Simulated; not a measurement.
# NdF3Rb, PBE +U: a self-consistent calculation at fixed positions

Program: an electronic-structure code (development build), plane waves with its own PAW datasets. The cell is a known structure type with other elements put in, at an estimated volume. It was generated, and needn't be a real material.

## Input

Lengths are in Å, energies in eV and positions fractional. Keys for the starting density, mixing and convergence are left out.

```yaml
crystal:
  lattice:
    - [5.1399463, 0.0, 0.0]
    - [0.0, 5.1399463, 0.0]
    - [0.0, 0.0, 5.1399463]
  atoms:
    - { symbol: Nd, position: [0.0, 0.0, 0.0], spin: 4.0 }
    - { symbol: F, position: [0.5, 0.0, 0.0] }
    - { symbol: F, position: [0.0, 0.5, 0.0] }
    - { symbol: F, position: [0.0, 0.0, 0.5] }
    - { symbol: Rb, position: [0.5, 0.5, 0.5] }
kpoints:
  mp_grid: { grid: [4, 4, 4], shift: [0.5, 0.5, 0.5] }
magnetization:
  spin_polarized: true
scf:
  occupations: { method: gaussian, width: 0.0319 }
hamiltonian:
  pseudopotentials: { kind: paw }
  xc: pbe
  hubbard:
    projectors: all-electron-ortho-atomic
    sites: [{ species: Nd, l: f, u_eff: 5.17 }]
basis:
  ecutwfc: 420
```

## Result

- Free energy: -13030.2382 eV per cell, -2606.0476 eV per atom (its zero depends on the PAW datasets)
- Energy extrapolated to zero smearing: -13030.2380 eV per cell
- Valence electrons: 44
- k-points at the start of the run: 32 (the crystal's symmetry wasn't imposed)
- Spin: collinear
- Total spin moment of the cell: about 4.0 μB

Electrons near each atom are the smooth valence density's integral over a sphere (radii in Å: Nd 1.40, F 0.96, Rb 1.40). The spheres may overlap, only waves up to 11 Å⁻¹ are summed, and the values aren't ionic charges. The spin moments are the program's own, from other spheres that don't overlap.

| Atom | Electrons | Spin moment, μB |
|---|---|---|
| Nd 1 | 11.64 | 3.77 |
| F 2 | 6.66 | 0.00 |
| F 3 | 6.66 | 0.00 |
| F 4 | 6.66 | 0.00 |
| Rb 5 | 7.41 | 0.00 |

Eigenvalues of the Hubbard occupation matrices (spin up; spin down):

- Nd 1 4f: 0.00 0.00 0.00 0.98 0.99 0.99 0.99; 0.00 0.00 0.00 0.00 0.00 0.00 0.00

Long-wave Fourier components of the smooth valence density, as its integral over the cell times exp(-iG·r), in electrons:

| h k l | d, Å | Re | Im |
|---|---|---|---|
| 0 0 1 | 5.140 | 10.6 | 0.00 |
| 0 1 0 | 5.140 | 10.6 | 0.00 |
| 1 0 0 | 5.140 | 10.6 | 0.00 |
| 0 1 1 | 3.635 | 7.32 | 0.00 |
| 0 1 -1 | 3.635 | 7.34 | 0.00 |
| 1 0 1 | 3.635 | 7.32 | 0.00 |
| 1 0 -1 | 3.635 | 7.34 | 0.00 |
| 1 1 0 | 3.635 | 7.32 | 0.00 |
| 1 -1 0 | 3.635 | 7.34 | 0.00 |
| 1 1 1 | 2.967 | -13.9 | 0.00 |
| 1 1 -1 | 2.967 | -13.9 | 0.00 |
| 1 -1 1 | 2.967 | -13.9 | 0.00 |
| 1 -1 -1 | 2.967 | -13.9 | 0.00 |
| 0 0 2 | 2.570 | 24.1 | 0.00 |

This state isn't known to be the ground state. An open f shell has many self-consistent states, and a run often ends in a higher one.
